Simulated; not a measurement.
# As, r2SCAN: a self-consistent calculation at fixed positions

Program: an electronic-structure code (development build), plane waves with its own PAW datasets. The system is an isolated atom, molecule or cluster in a periodic box.

## Input

Lengths are in Å, energies in eV and positions fractional. Keys for the starting density, mixing and convergence are left out.

```yaml
crystal:
  lattice:
    - [11.613603, 0.0, 0.0]
    - [0.0, 8.606144, 0.0]
    - [0.0, 0.0, 9.695923]
  atoms:
    - { symbol: As, position: [0.019542, 0.184601, 0.798662] }
kpoints:
  mp_grid: { grid: [1, 1, 1], shift: [0.0, 0.0, 0.0] }
magnetization:
  spin_polarized: false
scf:
  occupations: { method: fermi_dirac, width: 0.0809 }
  lower_state_search: "off"
hamiltonian:
  pseudopotentials: { kind: paw }
  xc: r2scan
basis:
  ecutwfc: 500
```

## Result

- Free energy: -4859.7583 eV per cell, -4859.7583 eV per atom (its zero depends on the PAW datasets)
- Energy extrapolated to zero smearing: -4859.5900 eV per cell
- Valence electrons: 15
- k-points at the start of the run: 1
- Spin: not polarised

Electrons near each atom are the smooth valence density's integral over a sphere (radii in Å: As 1.40). The spheres may overlap, only waves up to 11 Å⁻¹ are summed, and the values aren't ionic charges.

| Atom | Electrons |
|---|---|
| As 1 | 13.44 |

Long-wave Fourier components of the smooth valence density, as its integral over the cell times exp(-iG·r), in electrons:

| h k l | d, Å | Re | Im |
|---|---|---|---|
| 1 0 0 | 11.614 | 14.4 | -1.77 |
| 0 0 1 | 9.696 | 4.29 | 13.6 |
| 0 1 0 | 8.606 | 5.63 | -12.9 |
| 1 0 1 | 7.443 | 5.74 | 12.6 |
| 1 0 -1 | 7.443 | 2.51 | -13.6 |
| 1 1 0 | 6.915 | 3.88 | -13.1 |
| 1 -1 0 | 6.915 | 6.94 | 11.7 |
| 0 1 1 | 6.436 | 13.4 | 1.41 |
| 0 1 -1 | 6.436 | -10.1 | -8.83 |
| 2 0 0 | 5.807 | 12.7 | -3.19 |
| 1 1 1 | 5.630 | 13.0 | -0.23 |
| 1 1 -1 | 5.630 | -10.8 | -7.30 |
| 1 -1 1 | 5.630 | -8.71 | 9.71 |
| 1 -1 -1 | 5.630 | 12.7 | -2.95 |

This state isn't known to be the ground state.
